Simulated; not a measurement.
# PtTl2Cl6Nb, LDA: a self-consistent calculation at fixed positions

Program: an electronic-structure code (development build), plane waves with its own PAW datasets. The cell is a crystal's, with a point defect. It was generated, and needn't be a real material.

## Input

Lengths are in Å, energies in eV and positions fractional. Keys for the starting density, mixing and convergence are left out.

```yaml
crystal:
  lattice:
    - [0.044635, 5.002839, 5.113642]
    - [5.194382, -0.008635, 5.166912]
    - [5.178146, 5.039872, 0.007602]
  atoms:
    - { symbol: Pt, position: [0.023309, 0.00886, 0.980298] }
    - { symbol: Tl, position: [0.269635, 0.25142, 0.256664] }
    - { symbol: Tl, position: [0.763008, 0.753161, 0.721627] }
    - { symbol: Cl, position: [0.78102, 0.2007, 0.213297] }
    - { symbol: Cl, position: [0.24336, 0.750817, 0.231797] }
    - { symbol: Cl, position: [0.207126, 0.791857, 0.7672] }
    - { symbol: Cl, position: [0.748326, 0.255128, 0.758187] }
    - { symbol: Cl, position: [0.247973, 0.231599, 0.759449] }
    - { symbol: Cl, position: [0.758508, 0.785642, 0.226048] }
    - { symbol: Nb, position: [0.597228, 0.253962, 0.534463] }
kpoints:
  mp_grid: { grid: [3, 3, 3], shift: [0.5, 0.5, 0.5] }
magnetization:
  spin_polarized: false
scf:
  occupations: { method: fermi_dirac }
  lower_state_search: "off"
hamiltonian:
  pseudopotentials: { kind: paw }
  xc: lda
basis:
  ecutwfc: 420
```

## Result

- Free energy: -45248.2700 eV per cell, -4524.8270 eV per atom (its zero depends on the PAW datasets)
- Energy extrapolated to zero smearing: -45248.1965 eV per cell
- Valence electrons: 99
- k-points at the start of the run: 14
- Spin: not polarised

Electrons near each atom are the smooth valence density's integral over a sphere (radii in Å: Pt 1.40, Tl 1.40, Cl 1.28, Nb 1.40). The spheres may overlap, only waves up to 11 Å⁻¹ are summed, and the values aren't ionic charges.

| Atom | Electrons |
|---|---|
| Pt 1 | 17.34 |
| Tl 2 | 11.07 |
| Tl 3 | 11.15 |
| Cl 4 | 6.56 |
| Cl 5 | 6.17 |
| Cl 6 | 6.26 |
| Cl 7 | 6.25 |
| Cl 8 | 6.40 |
| Cl 9 | 6.13 |
| Nb 10 | 11.59 |

Long-wave Fourier components of the smooth valence density, as its integral over the cell times exp(-iG·r), in electrons:

| h k l | d, Å | Re | Im |
|---|---|---|---|
| 0 1 0 | 5.927 | 20.5 | -11.0 |
| 1 1 1 | 5.914 | 15.2 | -7.94 |
| 0 0 1 | 5.904 | 6.83 | 4.25 |
| 1 0 0 | 5.846 | 9.43 | 3.98 |
| 0 1 1 | 5.164 | 9.35 | 8.93 |
| 1 1 0 | 5.136 | 11.7 | 9.03 |
| 1 0 1 | 5.026 | 12.4 | -6.22 |
| 1 2 1 | 3.663 | 16.1 | 3.32 |
| 1 0 -1 | 3.620 | 27.7 | -8.53 |
| 1 1 2 | 3.612 | 27.7 | 2.88 |
| 0 1 -1 | 3.608 | 18.3 | 5.25 |
| 1 -1 0 | 3.591 | 16.4 | -9.39 |
| 2 1 1 | 3.576 | 27.4 | -3.09 |
| 1 2 2 | 3.117 | 9.44 | -7.28 |

This state isn't known to be the ground state.
